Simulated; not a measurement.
# Ru4La2, a composed functional: a self-consistent calculation at fixed positions

Program: an electronic-structure code (development build), plane waves with its own PAW datasets. The cell is strained, with displaced atoms. It was generated, and needn't be a real material.

## Input

Lengths are in Å, energies in eV and positions fractional. Keys for the starting density, mixing and convergence are left out.

```yaml
crystal:
  lattice:
    - [-0.000595, 3.88631, 3.916858]
    - [3.863977, 0.034177, 3.882086]
    - [3.897225, 3.884785, 0.000929]
  atoms:
    - { symbol: Ru, position: [0.616067, 0.629632, 0.623684] }
    - { symbol: Ru, position: [0.131491, 0.614994, 0.618241] }
    - { symbol: Ru, position: [0.623838, 0.621873, 0.123509] }
    - { symbol: Ru, position: [0.639932, 0.12512, 0.615364] }
    - { symbol: La, position: [0.012684, 0.990798, 0.988767] }
    - { symbol: La, position: [0.25008, 0.236017, 0.255864] }
kpoints:
  mp_grid: { grid: [4, 4, 4], shift: [0.5, 0.0, 0.5] }
magnetization:
  spin_polarized: false
scf:
  occupations: { method: gaussian, width: 0.0486 }
  lower_state_search: "off"
hamiltonian:
  pseudopotentials: { kind: paw }
  xc:
    exchange: { pbe: { weight: 1.0, kappa: 0.947, mu: 0.2221 } }
    correlation: lyp
basis:
  ecutwfc: 420
```

## Result

- Free energy: -36020.8459 eV per cell, -6003.4743 eV per atom (its zero depends on the PAW datasets)
- Energy extrapolated to zero smearing: -36020.8398 eV per cell
- Valence electrons: 86
- k-points at the start of the run: 32
- Spin: not polarised

Electrons near each atom are the smooth valence density's integral over a sphere (radii in Å: Ru 1.40, La 1.40). The spheres may overlap, only waves up to 11 Å⁻¹ are summed, and the values aren't ionic charges.

| Atom | Electrons |
|---|---|
| Ru 1 | 15.16 |
| Ru 2 | 15.16 |
| Ru 3 | 15.15 |
| Ru 4 | 15.16 |
| La 5 | 8.39 |
| La 6 | 8.39 |

Long-wave Fourier components of the smooth valence density, as its integral over the cell times exp(-iG·r), in electrons:

| h k l | d, Å | Re | Im |
|---|---|---|---|
| 1 0 0 | 4.497 | -11.2 | 10.4 |
| 1 1 1 | 4.497 | -11.2 | -11.1 |
| 0 0 1 | 4.495 | -12.3 | 10.7 |
| 0 1 0 | 4.444 | -11.0 | 11.0 |
| 1 1 0 | 3.899 | 1.51 | -0.69 |
| 0 1 1 | 3.881 | -0.09 | 0.49 |
| 1 0 1 | 3.868 | 0.15 | 0.20 |
| 1 0 -1 | 2.763 | 6.59 | -0.57 |
| 2 1 1 | 2.759 | 6.68 | -1.71 |
| 1 1 2 | 2.751 | 6.64 | 0.84 |
| 1 2 1 | 2.739 | 6.47 | 2.70 |
| 0 1 -1 | 2.733 | 6.59 | 0.68 |
| 1 -1 0 | 2.728 | 6.58 | 1.62 |
| 2 1 0 | 2.358 | 11.3 | 14.2 |

This state isn't known to be the ground state.
